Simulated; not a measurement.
# W8Hf4, PBEsol: a self-consistent calculation at fixed positions

Program: an electronic-structure code (development build), plane waves with its own PAW datasets. The cell is a slab in vacuum. It was generated, and needn't be a real material.

## Input

Lengths are in Å, energies in eV and positions fractional. Keys for the starting density, mixing and convergence are left out.

```yaml
crystal:
  lattice:
    - [5.321261, 0.0, 0.0]
    - [-0.150978, 5.368763, 0.0]
    - [0.0, 0.0, 15.230688]
  atoms:
    - { symbol: W, position: [0.199771, 0.080396, 0.214547] }
    - { symbol: W, position: [0.690072, 0.568421, 0.470096] }
    - { symbol: W, position: [0.175594, 0.540506, 0.21879] }
    - { symbol: W, position: [0.713746, 0.065905, 0.462659] }
    - { symbol: W, position: [0.92906, 0.824396, 0.092384] }
    - { symbol: W, position: [0.45765, 0.298864, 0.331867] }
    - { symbol: W, position: [0.448421, 0.808762, 0.093434] }
    - { symbol: W, position: [0.938707, 0.303798, 0.344379] }
    - { symbol: Hf, position: [0.699532, 0.314079, 0.159416] }
    - { symbol: Hf, position: [0.189751, 0.804922, 0.40361] }
    - { symbol: Hf, position: [0.181274, 0.308925, 0.024053] }
    - { symbol: Hf, position: [0.683066, 0.807203, 0.284995] }
kpoints:
  mp_grid: { grid: [4, 4, 1], shift: [0.0, 0.0, 0.0] }
magnetization:
  spin_polarized: false
scf:
  occupations: { method: fermi_dirac, width: 0.023 }
  lower_state_search: "off"
hamiltonian:
  pseudopotentials: { kind: paw }
  xc: pbesol
basis:
  ecutwfc: 420
```

## Result

- Free energy: -144432.0813 eV per cell, -12036.0068 eV per atom (its zero depends on the PAW datasets)
- Energy extrapolated to zero smearing: -144432.0648 eV per cell
- Valence electrons: 216
- k-points at the start of the run: 10
- Spin: not polarised

Electrons near each atom are the smooth valence density's integral over a sphere (radii in Å: W 1.40, Hf 1.40). The spheres may overlap, only waves up to 11 Å⁻¹ are summed, and the values aren't ionic charges.

| Atom | Electrons |
|---|---|
| W 1 | 12.79 |
| W 2 | 12.36 |
| W 3 | 12.73 |
| W 4 | 12.51 |
| W 5 | 12.44 |
| W 6 | 12.77 |
| W 7 | 12.43 |
| W 8 | 12.80 |
| Hf 9 | 23.96 |
| Hf 10 | 23.83 |
| Hf 11 | 23.71 |
| Hf 12 | 23.94 |

Long-wave Fourier components of the smooth valence density, as its integral over the cell times exp(-iG·r), in electrons:

| h k l | d, Å | Re | Im |
|---|---|---|---|
| 0 0 1 | 15.231 | -0.15 | -135 |
| 0 0 2 | 7.615 | -2.03 | 3.05 |
| 0 1 0 | 5.369 | -0.27 | -2.50 |
| 1 0 0 | 5.319 | 2.45 | 3.89 |
| 0 0 3 | 5.077 | 4.17 | -35.8 |
| 0 1 1 | 5.063 | -6.79 | -27.6 |
| 0 1 -1 | 5.063 | -11.5 | -24.2 |
| 1 0 1 | 5.022 | 16.6 | -17.3 |
| 1 0 -1 | 5.022 | -1.14 | -23.0 |
| 0 1 2 | 4.388 | -18.4 | 3.92 |
| 0 1 -2 | 4.388 | 16.2 | -10.2 |
| 1 0 2 | 4.361 | 17.1 | -13.7 |
| 1 0 -2 | 4.361 | 4.08 | -17.9 |
| 1 -1 0 | 3.833 | 0.10 | 4.21 |

This state isn't known to be the ground state.
